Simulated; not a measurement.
# F6Br2, PBE: a self-consistent calculation at fixed positions

Program: an electronic-structure code (development build), plane waves with its own PAW datasets. The cell is strained, with displaced atoms. It was generated, and needn't be a real material.

## Input

Lengths are in Å, energies in eV and positions fractional. Keys for the starting density, mixing and convergence are left out.

```yaml
crystal:
  lattice:
    - [2.699374, 3.4564, 0.010978]
    - [2.825955, -3.548498, -0.020107]
    - [0.011378, -0.028187, -6.565591]
  atoms:
    - { symbol: F, position: [0.115257, 0.887783, 0.020237] }
    - { symbol: F, position: [0.889745, 0.130676, 0.537239] }
    - { symbol: F, position: [0.560231, 0.417553, 0.782857] }
    - { symbol: F, position: [0.452859, 0.538124, 0.270114] }
    - { symbol: F, position: [0.233042, 0.761084, 0.695067] }
    - { symbol: F, position: [0.729971, 0.250859, 0.193932] }
    - { symbol: Br, position: [0.341862, 0.657505, 0.909239] }
    - { symbol: Br, position: [0.684079, 0.353747, 0.426097] }
kpoints:
  mp_grid: { grid: [4, 4, 3], shift: [0.5, 0.5, 0.0] }
magnetization:
  spin_polarized: false
scf:
  occupations: { method: fermi_dirac }
  lower_state_search: "off"
hamiltonian:
  pseudopotentials: { kind: paw }
  xc: pbe
basis:
  ecutwfc: 420
```

## Result

- Free energy: -10404.7462 eV per cell, -1300.5933 eV per atom (its zero depends on the PAW datasets)
- Energy extrapolated to zero smearing: -10404.7462 eV per cell
- Valence electrons: 56
- k-points at the start of the run: 24
- Spin: not polarised

Electrons near each atom are the smooth valence density's integral over a sphere (radii in Å: F 0.96, Br 1.40). The spheres may overlap, only waves up to 11 Å⁻¹ are summed, and the values aren't ionic charges.

| Atom | Electrons |
|---|---|
| F 1 | 6.73 |
| F 2 | 6.80 |
| F 3 | 6.73 |
| F 4 | 6.78 |
| F 5 | 6.85 |
| F 6 | 6.82 |
| Br 7 | 7.90 |
| Br 8 | 8.19 |

Long-wave Fourier components of the smooth valence density, as its integral over the cell times exp(-iG·r), in electrons:

| h k l | d, Å | Re | Im |
|---|---|---|---|
| 0 0 1 | 6.565 | 0.46 | 1.08 |
| 0 1 0 | 4.411 | -6.96 | -1.99 |
| 1 0 0 | 4.265 | -6.27 | 0.61 |
| 0 1 1 | 3.675 | -7.56 | 9.52 |
| 0 1 -1 | 3.648 | 8.29 | 6.70 |
| 1 0 -1 | 3.581 | -9.65 | -9.56 |
| 1 0 1 | 3.572 | 7.26 | -6.34 |
| 1 -1 0 | 3.501 | -4.38 | -3.21 |
| 0 0 2 | 3.283 | -5.50 | -2.31 |
| 1 -1 -1 | 3.100 | -2.07 | -6.12 |
| 1 -1 1 | 3.078 | 3.66 | -8.80 |
| 1 1 0 | 2.761 | 34.6 | 0.63 |
| 0 1 2 | 2.644 | 13.5 | -7.01 |
| 0 1 -2 | 2.623 | 14.4 | 8.33 |

This state isn't known to be the ground state.
